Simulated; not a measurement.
# H3Ca8N4, r2SCAN: a self-consistent calculation at fixed positions

Program: an electronic-structure code (development build), plane waves with its own PAW datasets. The cell is a crystal's, with a point defect. It was generated, and needn't be a real material. It carries a charge of +1 e.

## Input

Lengths are in Å, energies in eV and positions fractional. Keys for the starting density, mixing and convergence are left out.

```yaml
crystal:
  lattice:
    - [0.002133, 5.105443, 5.116645]
    - [5.111048, -0.006473, 5.125252]
    - [5.112049, 5.115051, -0.007475]
  atoms:
    - { symbol: H, position: [0.965076, 0.020613, 0.994729] }
    - { symbol: H, position: [0.512689, 0.024467, 0.987603] }
    - { symbol: H, position: [0.973691, 0.49062, 0.000332] }
    - { symbol: Ca, position: [0.292831, 0.238627, 0.20417] }
    - { symbol: Ca, position: [0.284493, 0.716196, 0.743145] }
    - { symbol: Ca, position: [0.266888, 0.230591, 0.763218] }
    - { symbol: Ca, position: [0.752582, 0.223451, 0.777488] }
    - { symbol: Ca, position: [0.769602, 0.229675, 0.265783] }
    - { symbol: Ca, position: [0.755871, 0.76617, 0.788512] }
    - { symbol: Ca, position: [0.235446, 0.702106, 0.266341] }
    - { symbol: Ca, position: [0.723943, 0.758003, 0.274006] }
    - { symbol: "N", position: [0.486881, 0.497544, 0.513565] }
    - { symbol: "N", position: [0.006221, 0.494564, 0.499667] }
    - { symbol: "N", position: [0.517163, 0.475136, 0.997906] }
    - { symbol: "N", position: [0.489814, 0.000792, 0.486679] }
kpoints:
  mp_grid: { grid: [3, 3, 3], shift: [0.5, 0.0, 0.5] }
magnetization:
  spin_polarized: false
scf:
  occupations: { method: fermi_dirac }
  lower_state_search: "off"
hamiltonian:
  pseudopotentials: { kind: paw }
  xc: r2scan
total_charge: 1
basis:
  ecutwfc: 500
```

## Result

- Free energy: -16176.0204 eV per cell, -1078.4014 eV per atom (its zero depends on the PAW datasets)
- Energy extrapolated to zero smearing: -16175.8796 eV per cell
- Valence electrons: 102
- k-points at the start of the run: 14
- Spin: not polarised

Electrons near each atom are the smooth valence density's integral over a sphere (radii in Å: H 0.66, Ca 1.40, N 1.02). The spheres may overlap, only waves up to 11 Å⁻¹ are summed, and the values aren't ionic charges.

| Atom | Electrons |
|---|---|
| H 1 | 0.64 |
| H 2 | 0.69 |
| H 3 | 0.65 |
| Ca 4 | 8.53 |
| Ca 5 | 8.55 |
| Ca 6 | 8.44 |
| Ca 7 | 8.51 |
| Ca 8 | 8.41 |
| Ca 9 | 8.38 |
| Ca 10 | 8.56 |
| Ca 11 | 8.51 |
| N 12 | 4.65 |
| N 13 | 4.57 |
| N 14 | 4.65 |
| N 15 | 4.62 |

Long-wave Fourier components of the smooth valence density, as the integral over the cell of the density times exp(-iG·r), in electrons:

| h k l | d, Å | Re | Im |
|---|---|---|---|
| 0 0 1 | 5.915 | -3.84 | 0.27 |
| 0 1 0 | 5.913 | -7.82 | -1.73 |
| 1 1 1 | 5.903 | 6.30 | 1.98 |
| 1 0 0 | 5.900 | -12.8 | 0.44 |
| 1 1 0 | 5.125 | -1.22 | 6.28 |
| 1 0 1 | 5.114 | 0.93 | 0.87 |
| 0 1 1 | 5.111 | 1.92 | -3.68 |
| 0 1 -1 | 3.625 | 1.27 | -4.74 |
| 1 2 1 | 3.619 | -0.70 | 1.23 |
| 1 0 -1 | 3.618 | -0.03 | 1.90 |
| 1 1 2 | 3.616 | -2.13 | -3.67 |
| 2 1 1 | 3.614 | 0.66 | -8.81 |
| 1 -1 0 | 3.614 | -0.80 | 4.33 |
| 1 2 0 | 3.092 | -9.71 | -1.74 |

This state isn't known to be the ground state.
